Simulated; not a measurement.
# TeF5FeSn, PBE: a self-consistent calculation at fixed positions

Program: an electronic-structure code (development build), plane waves with its own PAW datasets. The cell is a crystal's, with a point defect. It was generated, and needn't be a real material.

## Input

Lengths are in Å, energies in eV and positions fractional. Keys for the starting density, mixing and convergence are left out.

```yaml
crystal:
  lattice:
    - [5.650501, -0.010235, -0.002038]
    - [-2.834115, 4.874794, 0.002638]
    - [-2.830018, 1.630006, 4.99389]
  atoms:
    - { symbol: Te, position: [0.433243, 0.980622, 0.240265] }
    - { symbol: F, position: [0.001386, 0.213584, 0.274672] }
    - { symbol: F, position: [0.773862, 0.543692, 0.308747] }
    - { symbol: F, position: [0.582688, 0.995119, 0.824812] }
    - { symbol: F, position: [0.023216, 0.86154, 0.788676] }
    - { symbol: F, position: [0.226477, 0.471051, 0.775554] }
    - { symbol: Fe, position: [0.52601, 0.482873, 0.490281] }
    - { symbol: Sn, position: [0.013855, 0.006654, 0.000199] }
kpoints:
  mp_grid: { grid: [4, 4, 4], shift: [0.5, 0.0, 0.5] }
magnetization:
  spin_polarized: false
scf:
  occupations: { method: fermi_dirac }
  lower_state_search: "off"
hamiltonian:
  pseudopotentials: { kind: paw }
  xc: pbe
basis:
  ecutwfc: 420
```

## Result

- Free energy: -21517.8186 eV per cell, -2689.7273 eV per atom (its zero depends on the PAW datasets)
- Energy extrapolated to zero smearing: -21517.6482 eV per cell
- Valence electrons: 81
- k-points at the start of the run: 32
- Spin: not polarised

Electrons near each atom are the smooth valence density's integral over a sphere (radii in Å: Te 1.40, F 0.96, Fe 1.40, Sn 1.40). The spheres may overlap, only waves up to 11 Å⁻¹ are summed, and the values aren't ionic charges.

| Atom | Electrons |
|---|---|
| Te 1 | 14.37 |
| F 2 | 6.59 |
| F 3 | 6.63 |
| F 4 | 6.62 |
| F 5 | 6.76 |
| F 6 | 6.60 |
| Fe 7 | 14.94 |
| Sn 8 | 12.88 |

Long-wave Fourier components of the smooth valence density, as its integral over the cell times exp(-iG·r), in electrons:

| h k l | d, Å | Re | Im |
|---|---|---|---|
| 0 0 1 | 4.992 | 0.13 | -7.73 |
| 1 -1 -1 | 4.654 | 2.36 | -1.97 |
| 1 0 0 | 4.639 | -4.99 | -1.82 |
| 0 1 0 | 4.630 | 8.85 | -0.87 |
| 1 -1 0 | 4.096 | 11.6 | -3.19 |
| 1 0 -1 | 4.089 | 14.5 | -11.7 |
| 0 1 1 | 4.084 | 21.3 | -0.89 |
| 1 -1 -2 | 2.975 | 25.7 | -5.40 |
| 1 0 1 | 2.970 | 21.6 | 0.19 |
| 0 1 -1 | 2.967 | 29.8 | 3.97 |
| 2 -1 -1 | 2.825 | -1.04 | -6.55 |
| 1 -2 -1 | 2.819 | 3.22 | -16.2 |
| 1 1 0 | 2.811 | 7.54 | -5.33 |
| 1 -1 1 | 2.554 | -10.5 | 8.24 |

This state isn't known to be the ground state.
